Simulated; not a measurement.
# Cr2O2Br2, a composed functional: a self-consistent calculation at fixed positions

Program: an electronic-structure code (development build), plane waves with its own PAW datasets. The cell matches entry 1534386 of the Crystallography Open Database, at 1.018 times its volume per atom.

## Input

Lengths are in Å, energies in eV and positions fractional. Keys for the starting density, mixing and convergence are left out.

```yaml
crystal:
  lattice:
    - [3.88567, 0.0, 0.0]
    - [0.0, 3.250967, 0.0]
    - [0.0, 0.0, 8.409061]
  atoms:
    - { symbol: Cr, position: [0.25, 0.25, 0.102], spin: 3.0 }
    - { symbol: Cr, position: [0.75, 0.75, 0.898], spin: 3.0 }
    - { symbol: O, position: [0.25, 0.75, 0.965] }
    - { symbol: O, position: [0.75, 0.25, 0.035] }
    - { symbol: Br, position: [0.25, 0.75, 0.32] }
    - { symbol: Br, position: [0.75, 0.25, 0.68] }
kpoints:
  mp_grid: { grid: [5, 6, 2], shift: [0, 0, 0] }
magnetization:
  spin_polarized: true
scf:
  occupations: { method: fermi_dirac }
hamiltonian:
  pseudopotentials: { kind: paw }
  xc:
    exchange: pbe
    correlation: pbe
    exx: { coeff: 0.147, omega: 0.318 }
basis:
  ecutwfc: 420
```

## Result

- Free energy: -13461.5230 eV per cell, -2243.5872 eV per atom (its zero depends on the PAW datasets)
- Energy extrapolated to zero smearing: -13461.5230 eV per cell
- Valence electrons: 54
- k-points at the start of the run: 24
- Spin: collinear
- Total spin moment of the cell: about 6.0 μB

Electrons near each atom are the smooth valence density's integral over a sphere (radii in Å: Cr 1.40, O 0.95, Br 1.40). The spheres may overlap, only waves up to 11 Å⁻¹ are summed, and the values aren't ionic charges. The spin moments are the program's own, from other spheres that don't overlap.

| Atom | Electrons | Spin moment, μB |
|---|---|---|
| Cr 1 | 13.74 | 2.46 |
| Cr 2 | 13.74 | 2.46 |
| O 3 | 5.77 | 0.00 |
| O 4 | 5.77 | 0.00 |
| Br 5 | 6.18 | -0.01 |
| Br 6 | 6.18 | -0.01 |

Long-wave Fourier components of the smooth valence density, as its integral over the cell times exp(-iG·r), in electrons:

| h k l | d, Å | Re | Im |
|---|---|---|---|
| 0 0 1 | 8.409 | 26.9 | 0.00 |
| 0 0 2 | 4.205 | 9.88 | 0.00 |
| 1 0 1 | 3.527 | -16.6 | 0.00 |
| 1 0 -1 | 3.527 | 16.6 | 0.00 |
| 0 1 1 | 3.032 | -7.79 | 0.00 |
| 0 1 -1 | 3.032 | 7.79 | 0.00 |
| 1 0 2 | 2.854 | -9.66 | 0.00 |
| 1 0 -2 | 2.854 | 9.66 | 0.00 |
| 0 0 3 | 2.803 | 5.51 | 0.00 |
| 0 1 2 | 2.572 | -22.5 | 0.00 |
| 0 1 -2 | 2.572 | 22.5 | 0.00 |
| 1 1 0 | 2.493 | -4.76 | 0.00 |
| 1 -1 0 | 2.493 | 4.76 | 0.00 |
| 1 1 1 | 2.390 | -6.65 | 0.00 |

This state isn't known to be the ground state.
